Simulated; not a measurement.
# GeW2La2, a composed functional: a self-consistent calculation at fixed positions

Program: an electronic-structure code (development build), plane waves with its own PAW datasets. The cell is a known structure type with other elements put in, at an estimated volume. It was generated, and needn't be a real material.

## Input

Lengths are in Å, energies in eV and positions fractional. Keys for the starting density, mixing and convergence are left out.

```yaml
crystal:
  lattice:
    - [3.92814304, 0.0, 0.0]
    - [-1.96407102, 3.40187237, 0.0]
    - [0.0, 0.0, 9.59134017]
  atoms:
    - { symbol: Ge, position: [0.0, 0.0, 0.5] }
    - { symbol: W, position: [0.3333, 0.6667, 0.84441] }
    - { symbol: W, position: [0.6667, 0.3333, 0.15559] }
    - { symbol: La, position: [0.3333, 0.6667, 0.34534] }
    - { symbol: La, position: [0.6667, 0.3333, 0.65466] }
kpoints:
  mp_grid: { grid: [5, 5, 2], shift: [0.0, 0.0, 0.5] }
magnetization:
  spin_polarized: false
scf:
  occupations: { method: fermi_dirac, width: 0.0365 }
  lower_state_search: "off"
hamiltonian:
  pseudopotentials: { kind: paw }
  xc: { exchange: pbe, correlation: pbe }
basis:
  ecutwfc: 420
```

## Result

- Free energy: -37554.1690 eV per cell, -7510.8338 eV per atom (its zero depends on the PAW datasets)
- Energy extrapolated to zero smearing: -37554.1468 eV per cell
- Valence electrons: 64
- k-points at the start of the run: 15
- Spin: not polarised

Electrons near each atom are the smooth valence density's integral over a sphere (radii in Å: Ge 1.40, W 1.40, La 1.40). The spheres may overlap, only waves up to 11 Å⁻¹ are summed, and the values aren't ionic charges.

| Atom | Electrons |
|---|---|
| Ge 1 | 13.45 |
| W 2 | 11.99 |
| W 3 | 11.99 |
| La 4 | 8.69 |
| La 5 | 8.69 |

Long-wave Fourier components of the smooth valence density, as its integral over the cell times exp(-iG·r), in electrons:

| h k l | d, Å | Re | Im |
|---|---|---|---|
| 0 0 1 | 9.591 | -9.93 | 0.00 |
| 0 0 2 | 4.796 | -1.38 | 0.00 |
| 0 1 0 | 3.402 | -2.74 | 0.00 |
| 1 0 0 | 3.402 | -2.74 | 0.00 |
| 1 -1 0 | 3.402 | -2.76 | 0.00 |
| 0 1 1 | 3.206 | -16.6 | 0.00 |
| 0 1 -1 | 3.206 | -7.05 | 0.00 |
| 1 0 1 | 3.206 | -7.05 | 0.00 |
| 1 0 -1 | 3.206 | -16.6 | 0.00 |
| 1 -1 1 | 3.206 | -16.6 | 0.00 |
| 1 -1 -1 | 3.206 | -7.06 | 0.00 |
| 0 0 3 | 3.197 | -16.4 | 0.00 |
| 0 1 2 | 2.775 | -3.05 | 0.00 |
| 0 1 -2 | 2.775 | 29.2 | 0.00 |

This state isn't known to be the ground state.
